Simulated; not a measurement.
# Sn2Eu2Pd4, PBE +U: a self-consistent calculation at fixed positions

Program: an electronic-structure code (development build), plane waves with its own PAW datasets. The cell is a known structure type with other elements put in, at an estimated volume. It was generated, and needn't be a real material.

## Input

Lengths are in Å, energies in eV and positions fractional. Keys for the starting density, mixing and convergence are left out.

```yaml
crystal:
  lattice:
    - [0.0, 6.97320183, 6.97320183]
    - [3.48660091, 0.0, 3.48660091]
    - [3.48660091, 3.48660091, 0.0]
  atoms:
    - { symbol: Sn, position: [0.0, 0.0, 0.0] }
    - { symbol: Sn, position: [0.5, 0.0, 0.0] }
    - { symbol: Eu, position: [0.25, 0.5, 0.5], spin: 7.0 }
    - { symbol: Eu, position: [0.75, 0.5, 0.5], spin: -7.0 }
    - { symbol: Pd, position: [0.125, 0.25, 0.25], spin: 1.0 }
    - { symbol: Pd, position: [0.625, 0.25, 0.25], spin: -1.0 }
    - { symbol: Pd, position: [0.375, 0.75, 0.75], spin: 1.0 }
    - { symbol: Pd, position: [0.875, 0.75, 0.75], spin: -1.0 }
kpoints:
  mp_grid: { grid: [3, 5, 5], shift: [0.0, 0.0, 0.0] }
magnetization:
  spin_polarized: true
scf:
  occupations: { method: fermi_dirac }
hamiltonian:
  pseudopotentials: { kind: paw }
  xc: pbe
  hubbard:
    projectors: all-electron-ortho-atomic
    sites: [{ species: Eu, l: f, u_eff: 2.51 }]
basis:
  ecutwfc: 420
```

## Result

- Free energy: -57477.4351 eV per cell, -7184.6794 eV per atom (its zero depends on the PAW datasets)
- Energy extrapolated to zero smearing: -57477.3071 eV per cell
- Valence electrons: 134
- k-points at the start of the run: 24
- Spin: collinear
- Total spin moment of the cell: about 0.0 μB

Electrons near each atom are the smooth valence density's integral over a sphere (radii in Å: Sn 1.40, Eu 1.40, Pd 1.40). The spheres may overlap, only waves up to 11 Å⁻¹ are summed, and the values aren't ionic charges. The spin moments are the program's own, from other spheres that don't overlap.

| Atom | Electrons | Spin moment, μB |
|---|---|---|
| Sn 1 | 12.19 | 0.00 |
| Sn 2 | 12.19 | 0.00 |
| Eu 3 | 14.92 | 6.72 |
| Eu 4 | 14.92 | -6.72 |
| Pd 5 | 17.21 | 0.00 |
| Pd 6 | 17.21 | 0.00 |
| Pd 7 | 17.21 | 0.00 |
| Pd 8 | 17.21 | 0.00 |

Long-wave Fourier components of the smooth valence density, as the integral over the cell of the density times exp(-iG·r), in electrons:

| h k l | d, Å | Re | Im |
|---|---|---|---|
| 2 0 0 | 4.026 | -4.01 | 0.00 |
| 2 1 1 | 4.026 | -4.01 | 0.00 |
| 0 0 1 | 4.026 | -4.01 | 0.00 |
| 0 1 0 | 4.026 | -4.01 | 0.00 |
| 0 1 1 | 3.487 | -11.7 | 0.00 |
| 2 0 1 | 3.487 | -11.7 | 0.00 |
| 2 1 0 | 3.487 | -11.7 | 0.00 |
| 2 -1 0 | 2.465 | 68.1 | 0.00 |
| 4 1 1 | 2.465 | 68.1 | 0.00 |
| 2 0 -1 | 2.465 | 68.1 | 0.00 |
| 2 2 1 | 2.465 | 68.1 | 0.00 |
| 0 1 -1 | 2.465 | 68.1 | 0.00 |
| 2 1 2 | 2.465 | 68.1 | 0.00 |
| 2 -1 -1 | 2.103 | -1.88 | 0.00 |

This state isn't known to be the ground state.
